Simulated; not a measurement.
# Ba3MgNb2O9, PBE: a self-consistent calculation at fixed positions

Program: an electronic-structure code (development build), plane waves with its own PAW datasets. The cell matches entry 4000398 of the Crystallography Open Database, at 1.047 times its volume per atom.

## Input

Lengths are in Å, energies in eV and positions fractional. Keys for the starting density, mixing and convergence are left out.

```yaml
crystal:
  lattice:
    - [5.865301, 0.0, 0.0]
    - [-2.932651, 5.079502, 0.0]
    - [0.0, 0.0, 7.197898]
  atoms:
    - { symbol: Ba, position: [0.33333, 0.66667, 0.66814] }
    - { symbol: Ba, position: [0.66667, 0.33333, 0.33186] }
    - { symbol: Ba, position: [0.0, 0.0, 0.0] }
    - { symbol: Mg, position: [0.0, 0.0, 0.5] }
    - { symbol: Nb, position: [0.33333, 0.66667, 0.17921] }
    - { symbol: Nb, position: [0.66667, 0.33333, 0.82079] }
    - { symbol: O, position: [0.5, 0.0, 0.0] }
    - { symbol: O, position: [0.0, 0.5, 0.0] }
    - { symbol: O, position: [0.5, 0.5, 0.0] }
    - { symbol: O, position: [0.17061, 0.34122, 0.3257] }
    - { symbol: O, position: [0.65878, 0.82939, 0.3257] }
    - { symbol: O, position: [0.17061, 0.82939, 0.3257] }
    - { symbol: O, position: [0.34122, 0.17061, 0.6743] }
    - { symbol: O, position: [0.82939, 0.65878, 0.6743] }
    - { symbol: O, position: [0.82939, 0.17061, 0.6743] }
kpoints:
  mp_grid: { grid: [4, 4, 3], shift: [0.0, 0.0, 0.5] }
magnetization:
  spin_polarized: false
scf:
  occupations: { method: fermi_dirac, width: 0.022 }
  lower_state_search: "off"
hamiltonian:
  pseudopotentials: { kind: paw }
  xc: pbe
basis:
  ecutwfc: 420
```

## Result

- Free energy: -34005.5030 eV per cell, -2267.0335 eV per atom (its zero depends on the PAW datasets)
- Energy extrapolated to zero smearing: -34005.5030 eV per cell
- Valence electrons: 120
- k-points at the start of the run: 9
- Spin: not polarised

Electrons near each atom are the smooth valence density's integral over a sphere (radii in Å: Ba 1.40, Mg 1.40, Nb 1.40, O 0.95). The spheres may overlap, only waves up to 11 Å⁻¹ are summed, and the values aren't ionic charges.

| Atom | Electrons |
|---|---|
| Ba 1 | 7.37 |
| Ba 2 | 7.37 |
| Ba 3 | 7.38 |
| Mg 4 | 9.40 |
| Nb 5 | 11.82 |
| Nb 6 | 11.82 |
| O 7 | 5.69 |
| O 8 | 5.69 |
| O 9 | 5.69 |
| O 10 | 5.70 |
| O 11 | 5.70 |
| O 12 | 5.70 |
| O 13 | 5.70 |
| O 14 | 5.70 |
| O 15 | 5.70 |

Long-wave Fourier components of the smooth valence density, as its integral over the cell times exp(-iG·r), in electrons:

| h k l | d, Å | Re | Im |
|---|---|---|---|
| 0 0 1 | 7.198 | 2.09 | 0.00 |
| 1 0 0 | 5.080 | -2.24 | 0.00 |
| 1 -1 0 | 5.080 | -2.24 | 0.00 |
| 0 1 0 | 5.080 | -2.24 | 0.00 |
| 1 0 1 | 4.150 | -24.9 | 0.00 |
| 1 0 -1 | 4.150 | 3.15 | 0.00 |
| 1 -1 1 | 4.150 | 3.15 | 0.00 |
| 1 -1 -1 | 4.150 | -24.9 | 0.00 |
| 0 1 1 | 4.150 | 3.15 | 0.00 |
| 0 1 -1 | 4.150 | -24.9 | 0.00 |
| 0 0 2 | 3.599 | -4.90 | 0.00 |
| 0 1 2 | 2.937 | 16.4 | 0.00 |
| 0 1 -2 | 2.937 | 2.64 | 0.00 |
| 1 0 2 | 2.937 | 2.64 | 0.00 |

This state isn't known to be the ground state.
